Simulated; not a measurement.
# O6W2, r2SCAN with spin-orbit coupling: a self-consistent calculation at fixed positions

Program: an electronic-structure code (development build), plane waves with its own PAW datasets. The cell is strained, with displaced atoms. It was generated, and needn't be a real material.

## Input

Lengths are in Å, energies in eV and positions fractional. Keys for the starting density, mixing and convergence are left out.

```yaml
crystal:
  lattice:
    - [5.50309089, 0.06921373, -0.01886414]
    - [0.06921373, 5.54574588, -0.01404126]
    - [-0.01271072, -0.00946105, 3.69554997]
  atoms:
    - { symbol: O, position: [0.26614075, 0.25134026, 0.50245298] }
    - { symbol: O, position: [0.74673815, 0.73537039, 0.53506212] }
    - { symbol: W, position: [0.26290856, 0.26395852, 0.95494866] }
    - { symbol: W, position: [0.75920833, 0.74031198, 0.07194479] }
    - { symbol: O, position: [0.97956499, 0.98877029, 0.00304069] }
    - { symbol: O, position: [0.49905027, 0.00319357, 0.94950061] }
    - { symbol: O, position: [0.50043228, 0.50266832, 0.01839598] }
    - { symbol: O, position: [0.02476412, 0.49080959, 0.98890245] }
kpoints:
  mp_grid: { grid: [3, 3, 5], shift: [0.5, 0.5, 0.0] }
magnetization:
  noncollinear: true
  spin_orbit: true
scf:
  occupations: { method: fermi_dirac }
hamiltonian:
  pseudopotentials: { kind: paw_fr }
  xc: r2scan
basis:
  ecutwfc: 500
```

## Result

- Free energy: -24158.6333 eV per cell, -3019.8292 eV per atom (its zero depends on the PAW datasets)
- Energy extrapolated to zero smearing: -24158.6332 eV per cell
- Valence electrons: 64
- k-points at the start of the run: 23
- Spin: spinor wavefunctions, with every site's spin moment under 0.01 μB

Electrons near each atom are the smooth valence density's integral over a sphere (radii in Å: O 0.95, W 1.40). The spheres may overlap, only waves up to 11 Å⁻¹ are summed, and the values aren't ionic charges.

| Atom | Electrons |
|---|---|
| O 1 | 6.00 |
| O 2 | 5.95 |
| W 3 | 13.87 |
| W 4 | 13.43 |
| O 5 | 5.70 |
| O 6 | 5.73 |
| O 7 | 5.79 |
| O 8 | 5.85 |

Long-wave Fourier components of the smooth valence density, as the integral over the cell of the density times exp(-iG·r), in electrons:

| h k l | d, Å | Re | Im |
|---|---|---|---|
| 0 1 0 | 5.544 | -2.11 | 0.04 |
| 1 0 0 | 5.502 | -1.08 | -0.14 |
| 1 1 0 | 3.955 | -28.0 | 3.03 |
| 1 -1 0 | 3.857 | 27.7 | -0.50 |
| 0 0 1 | 3.696 | 25.7 | 1.08 |
| 0 1 -1 | 3.082 | -5.18 | -1.72 |
| 1 0 -1 | 3.077 | -3.92 | 0.57 |
| 0 1 1 | 3.068 | 3.63 | 1.20 |
| 1 0 1 | 3.058 | 4.88 | -1.54 |
| 0 2 0 | 2.772 | -4.26 | 0.50 |
| 2 0 0 | 2.751 | -4.48 | 2.32 |
| 1 1 -1 | 2.712 | -3.00 | 4.40 |
| 1 1 1 | 2.689 | -3.44 | 0.14 |
| 1 -1 -1 | 2.670 | 3.77 | 3.24 |

This state isn't known to be the ground state.
